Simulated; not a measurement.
# Cu4F4, a composed functional: a self-consistent calculation at fixed positions

Program: an electronic-structure code (development build), plane waves with its own PAW datasets. The cell is a known structure type with other elements put in, at an estimated volume. It was generated, and needn't be a real material.

## Input

Lengths are in Å, energies in eV and positions fractional. Keys for the starting density, mixing and convergence are left out.

```yaml
crystal:
  lattice:
    - [1.57360899, 2.72556788, 0.0]
    - [-1.57360899, 2.72556788, 0.0]
    - [0.0, 0.0, 13.15614542]
  atoms:
    - { symbol: Cu, position: [0.33333, 0.33334, 0.157] }
    - { symbol: Cu, position: [0.66666, 0.66667, 0.657] }
    - { symbol: Cu, position: [0.33333, 0.33334, 0.343] }
    - { symbol: Cu, position: [0.66667, 0.66667, 0.843] }
    - { symbol: F, position: [0.33333, 0.33334, 0.602] }
    - { symbol: F, position: [0.66666, 0.66667, 0.102] }
    - { symbol: F, position: [0.33333, 0.33334, 0.898] }
    - { symbol: F, position: [0.66667, 0.66667, 0.398] }
kpoints:
  mp_grid: { grid: [4, 4, 1], shift: [0, 0, 0] }
magnetization:
  spin_polarized: false
scf:
  occupations: { method: gaussian, width: 0.0355 }
hamiltonian:
  pseudopotentials: { kind: paw }
  xc:
    exchange: pbe
    correlation: pbe
    exx: { coeff: 0.282, omega: 0.32 }
basis:
  ecutwfc: 420
```

## Result

The hybrid ran on the mesh above. Its free energy and density were then corrected to a 7×7×2 mesh, by adding the change that a PBE run showed between the two meshes.

- Free energy: -29724.3843 eV per cell, -3715.5480 eV per atom (its zero depends on the PAW datasets)
- Valence electrons: 104
- k-points at the start of the run: 4
- Spin: not polarised

Electrons near each atom are the smooth valence density's integral over a sphere (radii in Å: Cu 1.40, F 0.96). The spheres may overlap, only waves up to 11 Å⁻¹ are summed, and the values aren't ionic charges.

| Atom | Electrons |
|---|---|
| Cu 1 | 18.75 |
| Cu 2 | 18.75 |
| Cu 3 | 18.75 |
| Cu 4 | 18.75 |
| F 5 | 6.76 |
| F 6 | 6.76 |
| F 7 | 6.76 |
| F 8 | 6.76 |

Long-wave Fourier components of the smooth valence density, as its integral over the cell times exp(-iG·r), in electrons:

| h k l | d, Å | Re | Im |
|---|---|---|---|
| 0 0 2 | 6.578 | -20.1 | 0.00 |
| 0 0 4 | 3.289 | -60.9 | 0.00 |
| 1 1 0 | 2.726 | -38.4 | 0.00 |
| 0 1 0 | 2.726 | -38.4 | 0.00 |
| 1 0 0 | 2.726 | -38.4 | 0.00 |
| 0 1 1 | 2.669 | -29.5 | 0.00 |
| 0 1 -1 | 2.669 | 29.5 | 0.00 |
| 1 0 1 | 2.669 | -29.5 | 0.00 |
| 1 0 -1 | 2.669 | 29.5 | 0.00 |
| 1 1 1 | 2.669 | 29.5 | 0.00 |
| 1 1 -1 | 2.669 | -29.5 | 0.00 |
| 1 1 2 | 2.518 | 7.79 | 0.00 |
| 1 1 -2 | 2.518 | 7.79 | 0.00 |
| 0 1 2 | 2.518 | 7.79 | 0.00 |

This state isn't known to be the ground state.
